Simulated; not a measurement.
# Al4As3, PBEsol: a self-consistent calculation at fixed positions

Program: an electronic-structure code (development build), plane waves with its own PAW datasets. The cell is a known structure type with other elements put in, at an estimated volume. It was generated, and needn't be a real material.

## Input

Lengths are in Å, energies in eV and positions fractional. Keys for the starting density, mixing and convergence are left out.

```yaml
crystal:
  lattice:
    - [0.0, -1.962112, 3.3108]
    - [0.752126, -1.812223, -3.3108]
    - [9.846211, 0.0, 0.0]
  atoms:
    - { symbol: Al, position: [0.295, 0.59, 0.115] }
    - { symbol: As, position: [0.219, 0.438, 0.343] }
    - { symbol: Al, position: [0.871, 0.742, 0.387] }
    - { symbol: Al, position: [0.704, 0.408, 0.888] }
    - { symbol: As, position: [0.783, 0.566, 0.651] }
    - { symbol: As, position: [0.0, 0.0, 0.0] }
    - { symbol: Al, position: [0.131, 0.262, 0.607] }
kpoints:
  mp_grid: { grid: [5, 6, 2], shift: [0.0, 0.5, 0.0] }
magnetization:
  spin_polarized: false
scf:
  occupations: { method: fermi_dirac }
  lower_state_search: "off"
hamiltonian:
  pseudopotentials: { kind: paw }
  xc: pbesol
basis:
  ecutwfc: 420
```

## Result

- Free energy: -16534.6257 eV per cell, -2362.0894 eV per atom (its zero depends on the PAW datasets)
- Energy extrapolated to zero smearing: -16534.5727 eV per cell
- Valence electrons: 57
- k-points at the start of the run: 30
- Spin: not polarised

Electrons near each atom are the smooth valence density's integral over a sphere (radii in Å: Al 1.40, As 1.40). The spheres may overlap, only waves up to 11 Å⁻¹ are summed, and the values aren't ionic charges.

| Atom | Electrons |
|---|---|
| Al 1 | 2.48 |
| As 2 | 14.81 |
| Al 3 | 2.67 |
| Al 4 | 2.40 |
| As 5 | 14.77 |
| As 6 | 14.49 |
| Al 7 | 2.66 |

Long-wave Fourier components of the smooth valence density, as its integral over the cell times exp(-iG·r), in electrons:

| h k l | d, Å | Re | Im |
|---|---|---|---|
| 0 0 1 | 9.592 | -1.98 | -0.42 |
| 0 0 2 | 4.796 | 4.69 | -0.33 |
| 1 0 0 | 3.311 | 15.6 | -0.04 |
| 1 -1 0 | 3.311 | 15.6 | 0.04 |
| 0 1 1 | 3.311 | 15.6 | 0.04 |
| 1 0 1 | 3.247 | -10.2 | -0.24 |
| 1 -1 -1 | 3.247 | -10.2 | 0.24 |
| 0 1 0 | 3.247 | -10.2 | 0.24 |
| 0 0 3 | 3.197 | 30.9 | 1.22 |
| 0 1 2 | 3.024 | 23.7 | 0.33 |
| 1 0 -1 | 3.024 | 23.7 | -0.33 |
| 1 -1 1 | 3.024 | 23.6 | 0.33 |
| 1 0 2 | 2.884 | 25.2 | 0.53 |
| 1 -1 -2 | 2.884 | 25.2 | -0.53 |

This state isn't known to be the ground state.
